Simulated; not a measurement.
# TiGa3, r2SCANh: a self-consistent calculation at fixed positions

Program: an electronic-structure code (development build), plane waves with its own PAW datasets. The cell is strained, with displaced atoms. It was generated, and needn't be a real material.

## Input

Lengths are in Å, energies in eV and positions fractional. Keys for the starting density, mixing and convergence are left out.

```yaml
crystal:
  lattice:
    - [0.039633, 3.892356, -0.02339]
    - [3.872406, 0.039633, -0.001269]
    - [1.957482, 1.992953, -4.379268]
  atoms:
    - { symbol: Ti, position: [0.995146, 0.97329, 0.026498], spin: 1.0 }
    - { symbol: Ga, position: [0.487695, 0.479098, 0.99631] }
    - { symbol: Ga, position: [0.792706, 0.223733, 0.464536] }
    - { symbol: Ga, position: [0.302259, 0.75975, 0.495429] }
kpoints:
  mp_grid: { grid: [3, 3, 3], shift: [0, 0, 0] }
magnetization:
  spin_polarized: true
scf:
  occupations: { method: methfessel_paxton, width: 0.1211 }
hamiltonian:
  pseudopotentials: { kind: paw }
  xc: r2scanh
basis:
  ecutwfc: 500
```

## Result

The hybrid ran on the mesh above. Its free energy and density were then corrected to a 5×5×4 mesh, by adding the change that an r2SCAN run showed between the two meshes.

- Free energy: -13874.3521 eV per cell, -3468.5880 eV per atom (its zero depends on the PAW datasets)
- Valence electrons: 51
- k-points at the start of the run: 14
- Spin: collinear
- Total spin moment of the cell: about 0.1 μB

Electrons near each atom are the smooth valence density's integral over a sphere (radii in Å: Ti 1.40, Ga 1.40). The spheres may overlap, only waves up to 11 Å⁻¹ are summed, and the values aren't ionic charges. The spin moments are the program's own, from other spheres that don't overlap.

| Atom | Electrons | Spin moment, μB |
|---|---|---|
| Ti 1 | 10.84 | 0.36 |
| Ga 2 | 12.12 | -0.01 |
| Ga 3 | 12.15 | 0.00 |
| Ga 4 | 12.12 | 0.01 |

Long-wave Fourier components of the smooth valence density, as its integral over the cell times exp(-iG·r), in electrons:

| h k l | d, Å | Re | Im |
|---|---|---|---|
| 0 0 1 | 4.367 | -1.38 | -3.98 |
| 1 0 1 | 3.571 | 0.79 | -2.56 |
| 0 1 1 | 3.540 | -5.62 | -2.27 |
| 0 1 0 | 3.539 | 0.54 | 0.21 |
| 1 0 0 | 3.539 | -2.22 | -0.30 |
| 1 1 1 | 2.773 | -1.54 | 4.26 |
| 1 -1 0 | 2.717 | -0.95 | 4.52 |
| 1 1 2 | 2.351 | 27.9 | 1.25 |
| 1 0 2 | 2.345 | -5.80 | -2.54 |
| 1 1 0 | 2.332 | 28.0 | -1.02 |
| 0 1 2 | 2.327 | 2.39 | -0.91 |
| 0 1 -1 | 2.326 | -2.65 | 1.05 |
| 1 0 -1 | 2.318 | -3.20 | 1.10 |
| 1 -1 1 | 2.316 | 28.1 | -5.38 |

This state isn't known to be the ground state.
